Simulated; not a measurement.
# Ge2SmIr2, a composed functional: a self-consistent calculation at fixed positions

Program: an electronic-structure code (development build), plane waves with its own PAW datasets. The cell is a known structure type with other elements put in, at an estimated volume. It was generated, and needn't be a real material.

## Input

Lengths are in Å, energies in eV and positions fractional. Keys for the starting density, mixing and convergence are left out.

```yaml
crystal:
  lattice:
    - [0.0, 4.231094, 0.0]
    - [4.231094, 0.0, 0.0]
    - [2.115547, 2.115547, -4.936276]
  atoms:
    - { symbol: Ge, position: [0.375, 0.375, 0.25] }
    - { symbol: Ge, position: [0.625, 0.625, 0.75] }
    - { symbol: Sm, position: [0.0, 0.0, 0.0] }
    - { symbol: Ir, position: [0.75, 0.25, 0.5] }
    - { symbol: Ir, position: [0.25, 0.75, 0.5] }
kpoints:
  mp_grid: { grid: [5, 5, 4], shift: [0.0, 0.0, 0.0] }
magnetization:
  spin_polarized: false
scf:
  occupations: { method: fermi_dirac, width: 0.0143 }
  lower_state_search: "off"
hamiltonian:
  pseudopotentials: { kind: paw }
  xc: { exchange: rpbe, correlation: lyp }
basis:
  ecutwfc: 420
```

## Result

- Free energy: -40716.8108 eV per cell, -8143.3622 eV per atom (its zero depends on the PAW datasets)
- Energy extrapolated to zero smearing: -40716.8088 eV per cell
- Valence electrons: 78
- k-points at the start of the run: 33
- Spin: not polarised

Electrons near each atom are the smooth valence density's integral over a sphere (radii in Å: Ge 1.40, Sm 1.40, Ir 1.40). The spheres may overlap, only waves up to 11 Å⁻¹ are summed, and the values aren't ionic charges.

| Atom | Electrons |
|---|---|
| Ge 1 | 13.60 |
| Ge 2 | 13.60 |
| Sm 3 | 13.73 |
| Ir 4 | 16.25 |
| Ir 5 | 16.25 |

Long-wave Fourier components of the smooth valence density, as the integral over the cell of the density times exp(-iG·r), in electrons:

| h k l | d, Å | Re | Im |
|---|---|---|---|
| 0 0 1 | 4.936 | -15.3 | 0.00 |
| 0 1 0 | 3.889 | -4.81 | 0.00 |
| 0 1 1 | 3.889 | -4.81 | 0.00 |
| 1 0 0 | 3.889 | -4.81 | 0.00 |
| 1 0 1 | 3.889 | -4.81 | 0.00 |
| 1 1 1 | 2.992 | 8.00 | 0.00 |
| 1 -1 0 | 2.992 | 7.99 | 0.00 |
| 0 1 2 | 2.598 | 20.0 | 0.00 |
| 0 1 -1 | 2.598 | 20.0 | 0.00 |
| 1 0 2 | 2.598 | 20.0 | 0.00 |
| 1 0 -1 | 2.598 | 20.0 | 0.00 |
| 1 1 0 | 2.559 | 24.0 | 0.00 |
| 1 1 2 | 2.559 | 24.0 | 0.00 |
| 1 -1 1 | 2.559 | 24.0 | 0.00 |

A later search on this cell and these settings reached a state 15 meV per atom lower, so the state above isn't the ground state. Spin polarisation was switched off, and a magnetic state may lie much lower.
